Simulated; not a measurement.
# Se6Sn2Hg2, PBE with spin-orbit coupling: a self-consistent calculation at fixed positions

Program: an electronic-structure code (development build), plane waves with its own PAW datasets. The cell is a known structure type with other elements put in, at an estimated volume. It was generated, and needn't be a real material.

## Input

Lengths are in Å, energies in eV and positions fractional. Keys for the starting density, mixing and convergence are left out.

```yaml
crystal:
  lattice:
    - [6.696545, 0.0, 0.0]
    - [-3.267094, 5.857763, 0.0]
    - [-2.064125, -2.096623, 7.042833]
  atoms:
    - { symbol: Se, position: [0.0761, 0.3345, 0.1901] }
    - { symbol: Se, position: [0.9239, 0.6655, 0.8099] }
    - { symbol: Se, position: [0.2883, 0.2543, 0.7368] }
    - { symbol: Se, position: [0.7117, 0.7457, 0.2632] }
    - { symbol: Se, position: [0.5024, 0.1401, 0.2804] }
    - { symbol: Se, position: [0.4976, 0.8599, 0.7196] }
    - { symbol: Sn, position: [0.4546, 0.4375, 0.3312] }
    - { symbol: Sn, position: [0.5454, 0.5625, 0.6688] }
    - { symbol: Hg, position: [0.8822, 0.2511, 0.661] }
    - { symbol: Hg, position: [0.1178, 0.7489, 0.339] }
kpoints:
  mp_grid: { grid: [4, 3, 3], shift: [0.0, 0.0, 0.5] }
magnetization:
  noncollinear: true
  spin_orbit: true
scf:
  occupations: { method: cold, width: 0.0645 }
hamiltonian:
  pseudopotentials: { kind: paw_fr }
  xc: pbe
basis:
  ecutwfc: 420
```

## Result

- Free energy: -72569.3960 eV per cell, -7256.9396 eV per atom (its zero depends on the PAW datasets)
- Energy extrapolated to zero smearing: -72569.3957 eV per cell
- Valence electrons: 164
- k-points at the start of the run: 19
- Spin: spinor wavefunctions, with every site's spin moment under 0.01 μB

Electrons near each atom are the smooth valence density's integral over a sphere (radii in Å: Se 1.40, Sn 1.40, Hg 1.40). The spheres may overlap, only waves up to 11 Å⁻¹ are summed, and the values aren't ionic charges.

| Atom | Electrons |
|---|---|
| Se 1 | 15.22 |
| Se 2 | 15.22 |
| Se 3 | 15.23 |
| Se 4 | 15.23 |
| Se 5 | 15.21 |
| Se 6 | 15.21 |
| Sn 7 | 13.35 |
| Sn 8 | 13.35 |
| Hg 9 | 18.50 |
| Hg 10 | 18.50 |

Long-wave Fourier components of the smooth valence density, as its integral over the cell times exp(-iG·r), in electrons:

| h k l | d, Å | Re | Im |
|---|---|---|---|
| 0 0 1 | 7.043 | -28.4 | 0.00 |
| 1 -1 0 | 5.749 | 7.51 | 0.00 |
| 0 1 0 | 5.614 | -18.7 | 0.00 |
| 1 0 0 | 5.428 | -6.59 | 0.00 |
| 1 0 -1 | 5.374 | 21.8 | 0.00 |
| 0 1 -1 | 5.167 | -3.53 | 0.00 |
| 1 -1 -1 | 4.694 | 13.4 | 0.00 |
| 1 -1 1 | 4.246 | -9.17 | 0.00 |
| 0 1 1 | 3.883 | 5.62 | 0.00 |
| 1 0 1 | 3.687 | 3.05 | 0.00 |
| 1 0 -2 | 3.636 | 2.51 | 0.00 |
| 0 0 2 | 3.521 | -84.9 | 0.00 |
| 0 1 -2 | 3.461 | 34.3 | 0.00 |
| 1 1 -1 | 3.384 | -46.2 | 0.00 |

This state isn't known to be the ground state.
